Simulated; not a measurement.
# LaAg, PBE: a self-consistent calculation at fixed positions

Program: an electronic-structure code (development build), plane waves with its own PAW datasets. The cell is a known structure type with other elements put in, then strained and with its atoms displaced. It was generated, and needn't be a real material.

## Input

Lengths are in Å, energies in eV and positions fractional. Keys for the starting density, mixing and convergence are left out.

```yaml
crystal:
  lattice:
    - [3.771443, 0.003118, -0.003017]
    - [0.003118, 3.769552, 0.000736]
    - [-0.003017, 0.000736, 3.759168]
  atoms:
    - { symbol: La, position: [0.471559, 0.519174, 0.457384] }
    - { symbol: Ag, position: [0.961394, 0.99346, 0.973209] }
kpoints:
  mp_grid: { grid: [5, 5, 5], shift: [0.5, 0.0, 0.5] }
magnetization:
  spin_polarized: false
scf:
  occupations: { method: fermi_dirac }
  lower_state_search: "off"
hamiltonian:
  pseudopotentials: { kind: paw }
  xc: pbe
basis:
  ecutwfc: 420
```

## Result

- Free energy: -13841.1714 eV per cell, -6920.5857 eV per atom (its zero depends on the PAW datasets)
- Energy extrapolated to zero smearing: -13841.1330 eV per cell
- Valence electrons: 30
- k-points at the start of the run: 63
- Spin: not polarised

Electrons near each atom are the smooth valence density's integral over a sphere (radii in Å: La 1.40, Ag 1.40). The spheres may overlap, only waves up to 11 Å⁻¹ are summed, and the values aren't ionic charges.

| Atom | Electrons |
|---|---|
| La 1 | 8.21 |
| Ag 2 | 18.11 |

Long-wave Fourier components of the smooth valence density, as its integral over the cell times exp(-iG·r), in electrons:

| h k l | d, Å | Re | Im |
|---|---|---|---|
| 1 0 0 | 3.771 | 8.69 | 2.52 |
| 0 1 0 | 3.769 | 9.06 | 1.27 |
| 0 0 1 | 3.759 | 9.03 | 0.97 |
| 1 1 0 | 2.668 | 14.2 | 3.40 |
| 1 0 -1 | 2.665 | 14.6 | 0.57 |
| 1 -1 0 | 2.664 | 14.2 | 3.22 |
| 0 1 1 | 2.662 | 14.3 | 2.84 |
| 0 1 -1 | 2.661 | 14.3 | -2.64 |
| 1 0 1 | 2.660 | 13.3 | 5.93 |
| 1 1 -1 | 2.177 | 7.21 | 1.48 |
| 1 1 1 | 2.175 | 6.40 | 3.39 |
| 1 -1 -1 | 2.175 | 7.22 | 0.24 |
| 1 -1 1 | 2.172 | 6.91 | 2.26 |
| 2 0 0 | 1.886 | 7.75 | 3.94 |

This state isn't known to be the ground state.
